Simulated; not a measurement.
# KPF3, r2SCAN: a self-consistent calculation at fixed positions

Program: an electronic-structure code (development build), plane waves with its own PAW datasets. The cell is disordered. It was generated, and needn't be a real material.

## Input

Lengths are in Å, energies in eV and positions fractional. Keys for the starting density, mixing and convergence are left out.

```yaml
crystal:
  lattice:
    - [3.211411, -1.067545, -0.392083]
    - [0.291563, 4.471425, -0.725967]
    - [2.099656, -0.8094, 4.670361]
  atoms:
    - { symbol: K, position: [0.107159, 0.376375, 0.793453] }
    - { symbol: P, position: [0.597489, 0.818665, 0.253263] }
    - { symbol: F, position: [0.742619, 0.455654, 0.341676] }
    - { symbol: F, position: [0.165733, 0.069787, 0.270077] }
    - { symbol: F, position: [0.417817, 0.970311, 0.927166] }
kpoints:
  mp_grid: { grid: [6, 4, 4], shift: [0.0, 0.0, 0.5] }
magnetization:
  spin_polarized: false
scf:
  occupations: { method: fermi_dirac }
  lower_state_search: "off"
hamiltonian:
  pseudopotentials: { kind: paw }
  xc: r2scan
basis:
  ecutwfc: 500
```

## Result

- Free energy: -4727.1837 eV per cell, -945.4367 eV per atom (its zero depends on the PAW datasets)
- Energy extrapolated to zero smearing: -4727.1296 eV per cell
- Valence electrons: 35
- k-points at the start of the run: 48
- Spin: not polarised

Electrons near each atom are the smooth valence density's integral over a sphere (radii in Å: K 1.40, P 1.39, F 0.96). The spheres may overlap, only waves up to 11 Å⁻¹ are summed, and the values aren't ionic charges.

| Atom | Electrons |
|---|---|
| K 1 | 7.89 |
| P 2 | 4.10 |
| F 3 | 6.68 |
| F 4 | 6.74 |
| F 5 | 6.74 |

Long-wave Fourier components of the smooth valence density, as its integral over the cell times exp(-iG·r), in electrons:

| h k l | d, Å | Re | Im |
|---|---|---|---|
| 0 0 1 | 4.786 | 3.24 | -5.15 |
| 0 1 0 | 4.316 | 2.30 | -5.20 |
| 0 1 -1 | 3.612 | 4.92 | 3.79 |
| 1 0 0 | 3.181 | 0.25 | -4.24 |
| 1 0 1 | 3.080 | 1.80 | -5.18 |
| 1 -1 1 | 2.938 | -14.6 | -3.56 |
| 0 1 1 | 2.910 | 6.53 | -0.82 |
| 1 -1 0 | 2.774 | -2.22 | -3.76 |
| 0 0 2 | 2.393 | -7.46 | 11.4 |
| 1 1 0 | 2.390 | -6.39 | -13.2 |
| 1 0 -1 | 2.360 | -6.71 | -4.22 |
| 0 1 -2 | 2.313 | 0.26 | 5.24 |
| 1 -1 2 | 2.300 | -1.61 | -4.20 |
| 1 0 2 | 2.240 | -6.55 | 0.92 |

This state isn't known to be the ground state.
